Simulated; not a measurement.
# TlAlF4, r2SCAN: a self-consistent calculation at fixed positions

Program: an electronic-structure code (development build), plane waves with its own PAW datasets. The cell matches entry 1010158 of the Crystallography Open Database, at 1.031 times its volume per atom.

## Input

Lengths are in Å, energies in eV and positions fractional. Keys for the starting density, mixing and convergence are left out.

```yaml
crystal:
  lattice:
    - [3.647136, 0.0, 0.0]
    - [0.0, 3.647136, 0.0]
    - [0.0, 0.0, 6.435528]
  atoms:
    - { symbol: Tl, position: [0.0, 0.0, 0.0] }
    - { symbol: Al, position: [0.5, 0.5, 0.5] }
    - { symbol: F, position: [0.5, 0.0, 0.5] }
    - { symbol: F, position: [0.0, 0.5, 0.5] }
    - { symbol: F, position: [0.5, 0.5, 0.215] }
    - { symbol: F, position: [0.5, 0.5, 0.785] }
kpoints:
  mp_grid: { grid: [5, 5, 3], shift: [0.0, 0.0, 0.0] }
magnetization:
  spin_polarized: false
scf:
  occupations: { method: fermi_dirac, width: 0.0444 }
  lower_state_search: "off"
hamiltonian:
  pseudopotentials: { kind: paw }
  xc: r2scan
basis:
  ecutwfc: 500
```

## Result

- Free energy: -15245.9007 eV per cell, -2540.9835 eV per atom (its zero depends on the PAW datasets)
- Energy extrapolated to zero smearing: -15245.9007 eV per cell
- Valence electrons: 44
- k-points at the start of the run: 12
- Spin: not polarised

Electrons near each atom are the smooth valence density's integral over a sphere (radii in Å: Tl 1.40, Al 1.40, F 0.96). The spheres may overlap, only waves up to 11 Å⁻¹ are summed, and the values aren't ionic charges.

| Atom | Electrons |
|---|---|
| Tl 1 | 11.09 |
| Al 2 | 4.29 |
| F 3 | 6.84 |
| F 4 | 6.84 |
| F 5 | 6.76 |
| F 6 | 6.76 |

Long-wave Fourier components of the smooth valence density, as its integral over the cell times exp(-iG·r), in electrons:

| h k l | d, Å | Re | Im |
|---|---|---|---|
| 0 0 1 | 6.436 | -1.35 | 0.00 |
| 0 1 0 | 3.647 | -4.55 | 0.00 |
| 1 0 0 | 3.647 | -4.55 | 0.00 |
| 0 0 2 | 3.218 | 8.91 | 0.00 |
| 0 1 1 | 3.173 | 5.30 | 0.00 |
| 0 1 -1 | 3.173 | 5.30 | 0.00 |
| 1 0 1 | 3.173 | 5.30 | 0.00 |
| 1 0 -1 | 3.173 | 5.30 | 0.00 |
| 1 1 0 | 2.579 | 5.97 | 0.00 |
| 1 -1 0 | 2.579 | 5.97 | 0.00 |
| 0 1 2 | 2.413 | 14.0 | 0.00 |
| 0 1 -2 | 2.413 | 14.0 | 0.00 |
| 1 0 2 | 2.413 | 14.0 | 0.00 |
| 1 0 -2 | 2.413 | 14.0 | 0.00 |

This state isn't known to be the ground state.
